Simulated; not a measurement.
# U2P2, PBE +U: a self-consistent calculation at fixed positions

Program: an electronic-structure code (development build), plane waves with its own PAW datasets. The cell is a known structure type with other elements put in, at an estimated volume. It was generated, and needn't be a real material.

## Input

Lengths are in Å, energies in eV and positions fractional. Keys for the starting density, mixing and convergence are left out.

```yaml
crystal:
  lattice:
    - [5.87458517, 2.93729258, 2.93729258]
    - [2.93729258, 5.87458517, 2.93729258]
    - [2.93729258, 2.93729258, 5.87458517]
  atoms:
    - { symbol: U, position: [0.0, 0.0, 0.0], spin: 3.0 }
    - { symbol: U, position: [0.5, 0.5, 0.5], spin: 3.0 }
    - { symbol: P, position: [0.25, 0.25, 0.25] }
    - { symbol: P, position: [0.75, 0.75, 0.75] }
kpoints:
  mp_grid: { grid: [5, 5, 5], shift: [0.5, 0.5, 0.5] }
magnetization:
  spin_polarized: true
scf:
  occupations: { method: fermi_dirac }
hamiltonian:
  pseudopotentials: { kind: paw }
  xc: pbe
  hubbard:
    projectors: all-electron-ortho-atomic
    sites: [{ species: U, l: f, u_eff: 2.36 }]
basis:
  ecutwfc: 420
```

## Result

- Free energy: -29693.9463 eV per cell, -7423.4866 eV per atom (its zero depends on the PAW datasets)
- Energy extrapolated to zero smearing: -29693.9224 eV per cell
- Valence electrons: 38
- k-points at the start of the run: 63 (the crystal's symmetry wasn't imposed)
- Spin: collinear
- Total spin moment of the cell: about 5.7 μB

Electrons near each atom are the smooth valence density's integral over a sphere (radii in Å: U 1.40, P 1.39). The spheres may overlap, only waves up to 11 Å⁻¹ are summed, and the values aren't ionic charges. The spin moments are the program's own, from other spheres that don't overlap.

| Atom | Electrons | Spin moment, μB |
|---|---|---|
| U 1 | 10.84 | 2.51 |
| U 2 | 10.84 | 2.51 |
| P 3 | 4.63 | -0.10 |
| P 4 | 4.63 | -0.10 |

Long-wave Fourier components of the smooth valence density, as the integral over the cell of the density times exp(-iG·r), in electrons:

| h k l | d, Å | Re | Im |
|---|---|---|---|
| 1 0 1 | 3.392 | 8.53 | 0.00 |
| 1 1 0 | 3.392 | 8.53 | 0.00 |
| 0 1 1 | 3.392 | 8.53 | 0.00 |
| 2 2 2 | 3.392 | 8.54 | 0.00 |
| 2 1 1 | 2.937 | 14.2 | 0.00 |
| 1 1 2 | 2.937 | 14.2 | 0.00 |
| 1 2 1 | 2.937 | 14.2 | 0.00 |
| 1 -1 0 | 2.077 | 5.63 | 0.00 |
| 1 0 -1 | 2.077 | 5.63 | 0.00 |
| 0 1 -1 | 2.077 | 5.63 | 0.00 |
| 3 2 3 | 2.077 | 5.63 | 0.00 |
| 3 3 2 | 2.077 | 5.63 | 0.00 |
| 2 3 3 | 2.077 | 5.63 | 0.00 |
| 2 0 0 | 1.771 | 2.71 | 0.00 |

This state isn't known to be the ground state. An open f shell has many self-consistent states, and a run often ends in a higher one.
